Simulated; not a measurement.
# NiSnTh, HSE06: a self-consistent calculation at fixed positions

Program: an electronic-structure code (development build), plane waves with its own PAW datasets. The cell is strained, with displaced atoms. It was generated, and needn't be a real material.

## Input

Lengths are in Å, energies in eV and positions fractional. Keys for the starting density, mixing and convergence are left out.

```yaml
crystal:
  lattice:
    - [0.030473, 3.176275, 3.176476]
    - [3.369719, -0.060257, 3.267206]
    - [3.340176, 3.237462, -0.030714]
  atoms:
    - { symbol: Ni, position: [0.990385, 0.01801, 0.996348] }
    - { symbol: Sn, position: [0.246926, 0.231999, 0.286926] }
    - { symbol: Th, position: [0.757742, 0.769393, 0.757669] }
kpoints:
  mp_grid: { grid: [3, 3, 3], shift: [0, 0, 0] }
magnetization:
  spin_polarized: false
scf:
  occupations: { method: cold, width: 0.0229 }
hamiltonian:
  pseudopotentials: { kind: paw }
  xc: hse06
basis:
  ecutwfc: 420
```

## Result

The hybrid ran on the mesh above. Its free energy and density were then corrected to a 5×5×5 mesh, by adding the change that a PBE run showed between the two meshes.

- Free energy: -25104.2142 eV per cell, -8368.0714 eV per atom (its zero depends on the PAW datasets)
- Valence electrons: 44
- k-points at the start of the run: 14
- Spin: not polarised

Electrons near each atom are the smooth valence density's integral over a sphere (radii in Å: Ni 1.38, Sn 1.40, Th 1.40). The spheres may overlap, only waves up to 11 Å⁻¹ are summed, and the values aren't ionic charges.

| Atom | Electrons |
|---|---|
| Ni 1 | 17.86 |
| Sn 2 | 12.44 |
| Th 3 | 8.53 |

Long-wave Fourier components of the smooth valence density, as its integral over the cell times exp(-iG·r), in electrons:

| h k l | d, Å | Re | Im |
|---|---|---|---|
| 0 1 0 | 3.846 | 16.9 | -5.82 |
| 0 0 1 | 3.801 | 13.2 | -3.56 |
| 1 1 1 | 3.750 | 14.8 | 3.83 |
| 1 0 0 | 3.705 | 15.4 | -3.28 |
| 0 1 1 | 3.339 | 0.92 | 0.56 |
| 1 0 1 | 3.235 | 1.32 | 3.44 |
| 1 1 0 | 3.235 | 1.28 | -1.16 |
| 1 2 1 | 2.345 | 19.9 | -2.24 |
| 0 1 -1 | 2.332 | 19.5 | 0.37 |
| 1 1 2 | 2.325 | 19.5 | -2.60 |
| 1 -1 0 | 2.323 | 19.7 | 1.58 |
| 1 0 -1 | 2.303 | 19.5 | 1.96 |
| 2 1 1 | 2.246 | 19.0 | -0.57 |
| 0 2 1 | 2.019 | 9.97 | 2.11 |

This state isn't known to be the ground state.
